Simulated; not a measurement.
# Am2Br2O2, PBE: a self-consistent calculation at fixed positions

Program: an electronic-structure code (development build), plane waves with its own PAW datasets. The cell matches entry 1530991 of the Crystallography Open Database, at 1.047 times its volume per atom.

## Input

Lengths are in Å, energies in eV and positions fractional. Keys for the starting density, mixing and convergence are left out.

```yaml
crystal:
  lattice:
    - [4.043569, 0.0, 0.0]
    - [0.0, 4.043569, 0.0]
    - [0.0, 0.0, 7.76219]
  atoms:
    - { symbol: Am, position: [0.0, 0.5, 0.1789] }
    - { symbol: Am, position: [0.5, 0.0, 0.8211] }
    - { symbol: Br, position: [0.0, 0.5, 0.6183] }
    - { symbol: Br, position: [0.5, 0.0, 0.3817] }
    - { symbol: O, position: [0.0, 0.0, 0.0] }
    - { symbol: O, position: [0.5, 0.5, 0.0] }
kpoints:
  mp_grid: { grid: [5, 5, 3], shift: [0.5, 0.5, 0.5] }
magnetization:
  spin_polarized: false
scf:
  occupations: { method: fermi_dirac }
  lower_state_search: "off"
hamiltonian:
  pseudopotentials: { kind: paw }
  xc: pbe
basis:
  ecutwfc: 420
```

## Result

- Free energy: -37932.7112 eV per cell, -6322.1185 eV per atom (its zero depends on the PAW datasets)
- Energy extrapolated to zero smearing: -37932.0407 eV per cell
- Valence electrons: 60
- k-points at the start of the run: 12
- Spin: not polarised

Electrons near each atom are the smooth valence density's integral over a sphere (radii in Å: Am 1.40, Br 1.40, O 0.95). The spheres may overlap, only waves up to 11 Å⁻¹ are summed, and the values aren't ionic charges.

| Atom | Electrons |
|---|---|
| Am 1 | 14.22 |
| Am 2 | 14.22 |
| Br 3 | 6.09 |
| Br 4 | 6.09 |
| O 5 | 5.60 |
| O 6 | 5.60 |

Long-wave Fourier components of the smooth valence density, as the integral over the cell of the density times exp(-iG·r), in electrons:

| h k l | d, Å | Re | Im |
|---|---|---|---|
| 0 0 1 | 7.762 | 15.5 | 0.00 |
| 0 0 2 | 3.881 | -2.65 | 0.00 |
| 0 1 1 | 3.586 | 0.00 | 13.3 |
| 0 1 -1 | 3.586 | 0.00 | -13.3 |
| 1 0 1 | 3.586 | 0.00 | -13.3 |
| 1 0 -1 | 3.586 | 0.00 | 13.3 |
| 1 1 0 | 2.859 | -12.8 | 0.00 |
| 1 -1 0 | 2.859 | -12.8 | 0.00 |
| 0 1 2 | 2.800 | 0.00 | 17.4 |
| 0 1 -2 | 2.800 | 0.00 | -17.4 |
| 1 0 2 | 2.800 | 0.00 | -17.4 |
| 1 0 -2 | 2.800 | 0.00 | 17.4 |
| 1 1 1 | 2.683 | 5.14 | 0.00 |
| 1 1 -1 | 2.683 | 5.14 | 0.00 |

This state isn't known to be the ground state.
